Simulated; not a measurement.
# SrB6, r2SCAN: a self-consistent calculation at fixed positions

Program: an electronic-structure code (development build), plane waves with its own PAW datasets. The cell matches entry 5910016 of the Crystallography Open Database, at 1.047 times its volume per atom.

## Input

Lengths are in Å, energies in eV and positions fractional. Keys for the starting density, mixing and convergence are left out.

```yaml
crystal:
  lattice:
    - [4.255131, 0.0, 0.0]
    - [0.0, 4.255131, 0.0]
    - [0.0, 0.0, 4.255131]
  atoms:
    - { symbol: Sr, position: [0.0, 0.0, 0.0] }
    - { symbol: B, position: [0.5, 0.5, 0.207] }
    - { symbol: B, position: [0.5, 0.5, 0.793] }
    - { symbol: B, position: [0.207, 0.5, 0.5] }
    - { symbol: B, position: [0.793, 0.5, 0.5] }
    - { symbol: B, position: [0.5, 0.207, 0.5] }
    - { symbol: B, position: [0.5, 0.793, 0.5] }
kpoints:
  mp_grid: { grid: [4, 4, 4], shift: [0.0, 0.0, 0.0] }
magnetization:
  spin_polarized: false
scf:
  occupations: { method: fermi_dirac, width: 0.0586 }
  lower_state_search: "off"
hamiltonian:
  pseudopotentials: { kind: paw }
  xc: r2scan
basis:
  ecutwfc: 500
```

## Result

- Free energy: -4497.9996 eV per cell, -642.5714 eV per atom (its zero depends on the PAW datasets)
- Energy extrapolated to zero smearing: -4497.9983 eV per cell
- Valence electrons: 28
- k-points at the start of the run: 10
- Spin: not polarised

Electrons near each atom are the smooth valence density's integral over a sphere (radii in Å: Sr 1.40, B 1.15). The spheres may overlap, only waves up to 11 Å⁻¹ are summed, and the values aren't ionic charges.

| Atom | Electrons |
|---|---|
| Sr 1 | 8.00 |
| B 2 | 3.47 |
| B 3 | 3.47 |
| B 4 | 3.47 |
| B 5 | 3.47 |
| B 6 | 3.47 |
| B 7 | 3.47 |

Long-wave Fourier components of the smooth valence density, as its integral over the cell times exp(-iG·r), in electrons:

| h k l | d, Å | Re | Im |
|---|---|---|---|
| 0 0 1 | 4.255 | -0.84 | 0.00 |
| 0 1 0 | 4.255 | -0.84 | 0.00 |
| 1 0 0 | 4.255 | -0.84 | 0.00 |
| 0 1 1 | 3.009 | 5.93 | 0.00 |
| 0 1 -1 | 3.009 | 5.93 | 0.00 |
| 1 0 1 | 3.009 | 5.93 | 0.00 |
| 1 0 -1 | 3.009 | 5.93 | 0.00 |
| 1 1 0 | 3.009 | 5.93 | 0.00 |
| 1 -1 0 | 3.009 | 5.93 | 0.00 |
| 1 1 1 | 2.457 | 5.16 | 0.00 |
| 1 1 -1 | 2.457 | 5.16 | 0.00 |
| 1 -1 1 | 2.457 | 5.16 | 0.00 |
| 1 -1 -1 | 2.457 | 5.16 | 0.00 |
| 0 0 2 | 2.128 | 4.09 | 0.00 |

This state isn't known to be the ground state.
